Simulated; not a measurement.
# Nb2, a composed functional: a self-consistent calculation at fixed positions

Program: an electronic-structure code (development build), plane waves with its own PAW datasets. The system is an isolated atom, molecule or cluster in a periodic box.

## Input

Lengths are in Å, energies in eV and positions fractional. Keys for the starting density, mixing and convergence are left out.

```yaml
crystal:
  lattice:
    - [12.547764, 0.0, 0.0]
    - [0.0, 13.726898, 0.0]
    - [0.0, 0.0, 13.499421]
  atoms:
    - { symbol: Nb, position: [0.396544, 0.472772, 0.280685] }
    - { symbol: Nb, position: [0.263481, 0.326513, 0.093344] }
kpoints:
  mp_grid: { grid: [1, 1, 1], shift: [0.0, 0.0, 0.0] }
magnetization:
  spin_polarized: false
scf:
  occupations: { method: fermi_dirac, width: 0.0442 }
  lower_state_search: "off"
hamiltonian:
  pseudopotentials: { kind: paw }
  xc: { exchange: r2scan, correlation: pbe }
basis:
  ecutwfc: 500
```

## Result

- Free energy: -9108.6764 eV per cell, -4554.3382 eV per atom (its zero depends on the PAW datasets)
- Energy extrapolated to zero smearing: -9108.6715 eV per cell
- Valence electrons: 26
- k-points at the start of the run: 1
- Spin: not polarised

Electrons near each atom are the smooth valence density's integral over a sphere (radii in Å: Nb 1.40). The spheres may overlap, only waves up to 11 Å⁻¹ are summed, and the values aren't ionic charges.

| Atom | Electrons |
|---|---|
| Nb 1 | 10.97 |
| Nb 2 | 10.97 |

Long-wave Fourier components of the smooth valence density, as its integral over the cell times exp(-iG·r), in electrons:

| h k l | d, Å | Re | Im |
|---|---|---|---|
| 0 1 0 | 13.727 | -18.2 | -13.3 |
| 0 0 1 | 13.499 | 8.06 | -19.3 |
| 1 0 0 | 12.548 | -10.9 | -19.8 |
| 0 1 1 | 9.625 | -10.6 | 6.44 |
| 0 1 -1 | 9.625 | 5.51 | -23.0 |
| 1 1 0 | 9.261 | -1.97 | 15.3 |
| 1 -1 0 | 9.261 | 21.6 | 10.1 |
| 1 0 1 | 9.191 | -12.9 | 1.39 |
| 1 0 -1 | 9.191 | 14.6 | -18.4 |
| 1 1 1 | 7.637 | 2.53 | 1.46 |
| 1 1 -1 | 7.637 | -21.1 | 5.80 |
| 1 -1 1 | 7.637 | 14.5 | -13.2 |
| 1 -1 -1 | 7.637 | -0.79 | 18.8 |
| 0 2 0 | 6.863 | 4.21 | 13.2 |

This state isn't known to be the ground state.
